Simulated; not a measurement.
# Fe3B, PBE: a self-consistent calculation at fixed positions

Program: an electronic-structure code (development build), plane waves with its own PAW datasets. The cell is a known structure type with other elements put in, then strained and with its atoms displaced. It was generated, and needn't be a real material.

## Input

Lengths are in Å, energies in eV and positions fractional. Keys for the starting density, mixing and convergence are left out.

```yaml
crystal:
  lattice:
    - [3.361261, -0.017741, -0.007343]
    - [-0.017741, 3.32256, 0.005515]
    - [-0.007343, 0.005515, 3.362978]
  atoms:
    - { symbol: Fe, position: [0.9976, 0.49191, 0.524318] }
    - { symbol: Fe, position: [0.509943, 0.010391, 0.49044] }
    - { symbol: Fe, position: [0.529164, 0.505581, 0.975475] }
    - { symbol: B, position: [0.977739, 0.996515, 0.993625] }
kpoints:
  mp_grid: { grid: [5, 5, 5], shift: [0.0, 0.0, 0.5] }
magnetization:
  spin_polarized: false
scf:
  occupations: { method: fermi_dirac }
  lower_state_search: "off"
hamiltonian:
  pseudopotentials: { kind: paw }
  xc: pbe
basis:
  ecutwfc: 420
```

## Result

- Free energy: -13596.1235 eV per cell, -3399.0309 eV per atom (its zero depends on the PAW datasets)
- Energy extrapolated to zero smearing: -13595.9935 eV per cell
- Valence electrons: 51
- k-points at the start of the run: 63
- Spin: not polarised

Electrons near each atom are the smooth valence density's integral over a sphere (radii in Å: Fe 1.40, B 1.15). The spheres may overlap, only waves up to 11 Å⁻¹ are summed, and the values aren't ionic charges.

| Atom | Electrons |
|---|---|
| Fe 1 | 16.53 |
| Fe 2 | 16.48 |
| Fe 3 | 16.54 |
| B 4 | 2.83 |

Long-wave Fourier components of the smooth valence density, as its integral over the cell times exp(-iG·r), in electrons:

| h k l | d, Å | Re | Im |
|---|---|---|---|
| 0 0 1 | 3.363 | -10.6 | 3.08 |
| 1 0 0 | 3.361 | -10.4 | 3.43 |
| 0 1 0 | 3.322 | -10.6 | -0.95 |
| 1 0 -1 | 2.382 | -8.33 | 0.50 |
| 1 -1 0 | 2.376 | -9.03 | -1.03 |
| 1 0 1 | 2.372 | -8.84 | 1.77 |
| 0 1 1 | 2.367 | -8.89 | -2.06 |
| 0 1 -1 | 2.360 | -8.84 | 5.03 |
| 1 1 0 | 2.350 | -9.01 | -1.38 |
| 1 -1 -1 | 1.945 | 24.3 | -1.90 |
| 1 -1 1 | 1.935 | 24.5 | -0.91 |
| 1 1 -1 | 1.927 | 23.6 | -2.63 |
| 1 1 1 | 1.926 | 24.4 | -1.68 |
| 0 0 2 | 1.681 | 20.1 | 0.86 |

This state isn't known to be the ground state.
